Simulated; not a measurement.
# Ti2I4, PBE with spin-orbit coupling: a self-consistent calculation at fixed positions

Program: an electronic-structure code (development build), plane waves with its own PAW datasets. The cell is a known structure type with other elements put in, at an estimated volume. It was generated, and needn't be a real material.

## Input

Lengths are in Å, energies in eV and positions fractional. Keys for the starting density, mixing and convergence are left out.

```yaml
crystal:
  lattice:
    - [2.000514, 3.464992, 6.718899]
    - [-2.000514, 3.464992, 0.0]
    - [2.000514, 3.464992, -6.718899]
  atoms:
    - { symbol: Ti, position: [0.0, 0.0, 0.0], spin: 1, spin_axis: [0.25582, 0.4431, -0.8592] }
    - { symbol: Ti, position: [0.5, 0.0, 0.5], spin: -1, spin_axis: [0.25582, 0.4431, -0.8592] }
    - { symbol: I, position: [0.291665, 0.33334, 0.041665] }
    - { symbol: I, position: [0.791665, 0.33334, 0.541665] }
    - { symbol: I, position: [0.208335, 0.66666, 0.458335] }
    - { symbol: I, position: [0.708335, 0.66666, 0.958335] }
kpoints:
  mp_grid: { grid: [3, 5, 3], shift: [0.0, 0.5, 0.0] }
magnetization:
  noncollinear: true
  spin_orbit: true
scf:
  occupations: { method: fermi_dirac }
hamiltonian:
  pseudopotentials: { kind: paw_fr }
  xc: pbe
basis:
  ecutwfc: 420
```

## Result

- Free energy: -35067.2633 eV per cell, -5844.5439 eV per atom (its zero depends on the PAW datasets)
- Energy extrapolated to zero smearing: -35067.1612 eV per cell
- Valence electrons: 92
- k-points at the start of the run: 23
- Spin: spinor wavefunctions
- Total spin moment of the cell: about (0.0, 0.0, 0.0) μB

Electrons near each atom are the smooth valence density's integral over a sphere (radii in Å: Ti 1.40, I 1.40). The spheres may overlap, only waves up to 11 Å⁻¹ are summed, and the values aren't ionic charges. The spin moments are the program's own, under a smooth weight round each atom that overlaps its neighbours', so an atom can show some of a neighbour's spin and they needn't add up to the total.

| Atom | Electrons | Spin moment (x, y, z), μB |
|---|---|---|
| Ti 1 | 10.76 | -0.61, -0.42, -0.99 |
| Ti 2 | 10.76 | 0.61, 0.42, 0.99 |
| I 3 | 15.18 | 0.00, 0.00, 0.00 |
| I 4 | 15.18 | 0.00, 0.00, 0.00 |
| I 5 | 15.18 | 0.00, 0.00, 0.00 |
| I 6 | 15.18 | 0.00, 0.00, 0.00 |

Long-wave Fourier components of the smooth valence density, as its integral over the cell times exp(-iG·r), in electrons:

| h k l | d, Å | Re | Im |
|---|---|---|---|
| 1 0 -1 | 6.719 | 21.2 | 0.00 |
| 1 1 1 | 3.465 | -6.44 | 0.00 |
| 1 0 1 | 3.465 | -6.46 | 0.00 |
| 0 1 0 | 3.465 | -6.44 | 0.00 |
| 2 0 -2 | 3.359 | -28.5 | 0.00 |
| 0 1 2 | 3.080 | -21.0 | 0.00 |
| 2 1 0 | 3.080 | 50.7 | 0.00 |
| 0 0 2 | 3.080 | 50.6 | 0.00 |
| 1 1 -1 | 3.080 | -21.0 | 0.00 |
| 1 -1 -1 | 3.080 | 50.7 | 0.00 |
| 2 0 0 | 3.080 | -21.0 | 0.00 |
| 1 -1 -3 | 2.412 | 28.3 | 0.00 |
| 3 1 -1 | 2.412 | 28.4 | 0.00 |
| 1 0 -3 | 2.412 | 28.2 | 0.00 |

This state isn't known to be the ground state.
